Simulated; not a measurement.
# Pb2Ga4O8Au, a composed functional: a self-consistent calculation at fixed positions

Program: an electronic-structure code (development build), plane waves with its own PAW datasets. The cell is a crystal's, with a point defect. It was generated, and needn't be a real material.

## Input

Lengths are in Å, energies in eV and positions fractional. Keys for the starting density, mixing and convergence are left out.

```yaml
crystal:
  lattice:
    - [-9.106236, -0.019799, 0.045091]
    - [-0.027449, -0.044969, 5.424165]
    - [-0.002845, 4.942446, 2.67149]
  atoms:
    - { symbol: Pb, position: [0.753036, 0.050803, 0.049513] }
    - { symbol: Pb, position: [0.271866, 0.995855, 0.924775] }
    - { symbol: Ga, position: [0.974218, 0.298341, 0.330313] }
    - { symbol: Ga, position: [0.051264, 0.623135, 0.669245] }
    - { symbol: Ga, position: [0.544592, 0.350281, 0.336792] }
    - { symbol: Ga, position: [0.477932, 0.658286, 0.627421] }
    - { symbol: O, position: [0.950194, 0.60016, 0.375844] }
    - { symbol: O, position: [0.090691, 0.00557, 0.618037] }
    - { symbol: O, position: [0.578786, 0.579094, 0.395533] }
    - { symbol: O, position: [0.434184, 0.985934, 0.634284] }
    - { symbol: O, position: [0.998756, 0.330141, 0.000442] }
    - { symbol: O, position: [0.517952, 0.309393, 0.983817] }
    - { symbol: O, position: [0.747074, 0.121647, 0.34742] }
    - { symbol: O, position: [0.247854, 0.540231, 0.649259] }
    - { symbol: Au, position: [0.805028, 0.702085, 0.763231] }
kpoints:
  mp_grid: { grid: [2, 4, 4], shift: [0.0, 0.5, 0.5] }
magnetization:
  spin_polarized: false
scf:
  occupations: { method: fermi_dirac, width: 0.0631 }
  lower_state_search: "off"
hamiltonian:
  pseudopotentials: { kind: paw }
  xc: { exchange: pbe, correlation: pbe }
basis:
  ecutwfc: 420
```

## Result

- Free energy: -56628.2013 eV per cell, -3775.2134 eV per atom (its zero depends on the PAW datasets)
- Energy extrapolated to zero smearing: -56628.1848 eV per cell
- Valence electrons: 147
- k-points at the start of the run: 16
- Spin: not polarised

Electrons near each atom are the smooth valence density's integral over a sphere (radii in Å: Pb 1.40, Ga 1.40, O 0.95, Au 1.40). The spheres may overlap, only waves up to 11 Å⁻¹ are summed, and the values aren't ionic charges.

| Atom | Electrons |
|---|---|
| Pb 1 | 12.20 |
| Pb 2 | 11.83 |
| Ga 3 | 12.95 |
| Ga 4 | 13.04 |
| Ga 5 | 13.69 |
| Ga 6 | 12.71 |
| O 7 | 5.68 |
| O 8 | 5.62 |
| O 9 | 6.05 |
| O 10 | 5.66 |
| O 11 | 5.72 |
| O 12 | 5.56 |
| O 13 | 5.72 |
| O 14 | 5.60 |
| Au 15 | 17.80 |

Long-wave Fourier components of the smooth valence density, as its integral over the cell times exp(-iG·r), in electrons:

| h k l | d, Å | Re | Im |
|---|---|---|---|
| 1 0 0 | 9.106 | 4.48 | 16.5 |
| 0 0 1 | 4.964 | -14.3 | 17.0 |
| 0 1 0 | 4.793 | -11.7 | 3.32 |
| 0 1 1 | 4.727 | -18.8 | -14.6 |
| 2 0 0 | 4.553 | 19.0 | 3.39 |
| 1 0 -1 | 4.367 | -14.1 | 0.02 |
| 1 0 1 | 4.351 | 18.2 | 6.83 |
| 1 1 0 | 4.260 | -1.48 | -1.59 |
| 1 -1 0 | 4.222 | -3.40 | -5.21 |
| 1 1 1 | 4.207 | -5.41 | -17.6 |
| 1 -1 -1 | 4.184 | -13.8 | -11.9 |
| 2 0 -1 | 3.363 | -20.0 | 19.0 |
| 2 0 1 | 3.348 | -35.4 | -6.18 |
| 2 1 0 | 3.319 | -41.8 | -6.25 |

This state isn't known to be the ground state.
